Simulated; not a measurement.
# RbF3V, PBE +U: a self-consistent calculation at fixed positions

Program: an electronic-structure code (development build), plane waves with its own PAW datasets. The cell is strained, with displaced atoms. It was generated, and needn't be a real material.

## Input

Lengths are in Å, energies in eV and positions fractional. Keys for the starting density, mixing and convergence are left out.

```yaml
crystal:
  lattice:
    - [4.212657, -0.022444, 0.012659]
    - [-0.022444, 4.082986, -0.056954]
    - [0.012659, -0.056954, 4.146227]
  atoms:
    - { symbol: Rb, position: [0.946926, 0.990729, 0.005575] }
    - { symbol: F, position: [0.527586, 0.467929, 0.954848] }
    - { symbol: F, position: [0.956153, 0.482848, 0.542161] }
    - { symbol: F, position: [0.513589, 0.991479, 0.484931] }
    - { symbol: V, position: [0.501669, 0.459976, 0.509366] }
kpoints:
  mp_grid: { grid: [4, 5, 4], shift: [0.5, 0.0, 0.5] }
magnetization:
  spin_polarized: true
scf:
  occupations: { method: fermi_dirac, width: 0.0202 }
hamiltonian:
  pseudopotentials: { kind: paw }
  xc: pbe
  hubbard:
    projectors: all-electron-ortho-atomic
    sites: [{ species: V, l: d, u_eff: 4.97 }]
basis:
  ecutwfc: 420
```

## Result

- Free energy: -8607.3555 eV per cell, -1721.4711 eV per atom (its zero depends on the PAW datasets)
- Energy extrapolated to zero smearing: -8607.3555 eV per cell
- Valence electrons: 43
- k-points at the start of the run: 40
- Spin: collinear
- Total spin moment of the cell: about 3.0 μB

Electrons near each atom are the smooth valence density's integral over a sphere (radii in Å: Rb 1.40, F 0.96, V 1.40). The spheres may overlap, only waves up to 11 Å⁻¹ are summed, and the values aren't ionic charges. The spin moments are the program's own, from other spheres that don't overlap.

| Atom | Electrons | Spin moment, μB |
|---|---|---|
| Rb 1 | 7.51 | 0.00 |
| F 2 | 6.79 | 0.02 |
| F 3 | 6.77 | 0.01 |
| F 4 | 6.78 | 0.02 |
| V 5 | 12.70 | 2.03 |

Eigenvalues of the Hubbard occupation matrices (spin up; spin down):

- V 5 3d: 0.11 0.12 0.99 1.00 1.00; 0.04 0.04 0.04 0.09 0.10

Long-wave Fourier components of the smooth valence density, as its integral over the cell times exp(-iG·r), in electrons:

| h k l | d, Å | Re | Im |
|---|---|---|---|
| 1 0 0 | 4.212 | -10.9 | 5.37 |
| 0 0 1 | 4.145 | -10.4 | 3.19 |
| 0 1 0 | 4.082 | -9.94 | -3.71 |
| 1 0 1 | 2.963 | 6.77 | 0.00 |
| 0 1 -1 | 2.949 | 6.11 | 5.61 |
| 1 -1 0 | 2.947 | 6.19 | -3.22 |
| 1 0 -1 | 2.946 | 7.85 | 0.48 |
| 1 1 0 | 2.916 | 6.66 | 1.79 |
| 0 1 1 | 2.869 | 7.13 | -2.52 |
| 1 -1 1 | 2.430 | 10.5 | 1.88 |
| 1 1 -1 | 2.403 | 9.06 | 0.17 |
| 1 -1 -1 | 2.375 | 8.49 | 0.28 |
| 1 1 1 | 2.367 | 9.64 | 2.02 |
| 2 0 0 | 2.106 | 19.7 | 1.28 |

This state isn't known to be the ground state.
